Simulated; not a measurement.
# Mg2I4, PBE: a self-consistent calculation at fixed positions

Program: an electronic-structure code (development build), plane waves with its own PAW datasets. The cell is strained, with displaced atoms. It was generated, and needn't be a real material.

## Input

Lengths are in Å, energies in eV and positions fractional. Keys for the starting density, mixing and convergence are left out.

```yaml
crystal:
  lattice:
    - [6.078334, 3.472714, 0.025341]
    - [-2.030861, 3.48094, 0.008473]
    - [4.068614, 0.020237, 6.747758]
  atoms:
    - { symbol: Mg, position: [0.963517, 0.017874, 0.971411] }
    - { symbol: Mg, position: [0.507569, 0.598517, 0.963615] }
    - { symbol: I, position: [0.065836, 0.635501, 0.253732] }
    - { symbol: I, position: [0.541124, 0.121476, 0.244264] }
    - { symbol: I, position: [0.434805, 0.841773, 0.748279] }
    - { symbol: I, position: [0.019167, 0.321291, 0.733717] }
kpoints:
  mp_grid: { grid: [3, 5, 3], shift: [0.5, 0.5, 0.0] }
magnetization:
  spin_polarized: false
scf:
  occupations: { method: fermi_dirac }
  lower_state_search: "off"
hamiltonian:
  pseudopotentials: { kind: paw }
  xc: pbe
basis:
  ecutwfc: 420
```

## Result

- Free energy: -33903.5542 eV per cell, -5650.5924 eV per atom (its zero depends on the PAW datasets)
- Energy extrapolated to zero smearing: -33903.5542 eV per cell
- Valence electrons: 88
- k-points at the start of the run: 23
- Spin: not polarised

Electrons near each atom are the smooth valence density's integral over a sphere (radii in Å: Mg 1.40, I 1.40). The spheres may overlap, only waves up to 11 Å⁻¹ are summed, and the values aren't ionic charges.

| Atom | Electrons |
|---|---|
| Mg 1 | 9.09 |
| Mg 2 | 9.03 |
| I 3 | 15.14 |
| I 4 | 15.17 |
| I 5 | 15.24 |
| I 6 | 15.24 |

Long-wave Fourier components of the smooth valence density, as its integral over the cell times exp(-iG·r), in electrons:

| h k l | d, Å | Re | Im |
|---|---|---|---|
| 0 0 1 | 6.739 | 16.1 | 3.44 |
| 1 0 1 | 6.231 | 2.71 | 4.11 |
| 1 0 0 | 6.194 | 0.20 | -7.42 |
| 0 1 0 | 3.865 | 3.57 | 3.67 |
| 0 1 -1 | 3.857 | 1.82 | 3.43 |
| 1 0 2 | 3.793 | -0.64 | 8.45 |
| 1 0 -1 | 3.769 | -5.95 | 1.37 |
| 1 -1 1 | 3.506 | -15.5 | 15.1 |
| 2 0 1 | 3.500 | -7.37 | 6.94 |
| 1 1 0 | 3.479 | -4.09 | -4.05 |
| 0 0 2 | 3.370 | -30.7 | 3.09 |
| 2 0 2 | 3.115 | -22.1 | 13.0 |
| 1 -1 0 | 3.111 | -18.1 | 12.7 |
| 1 -1 2 | 3.110 | 41.5 | 5.84 |

This state isn't known to be the ground state.
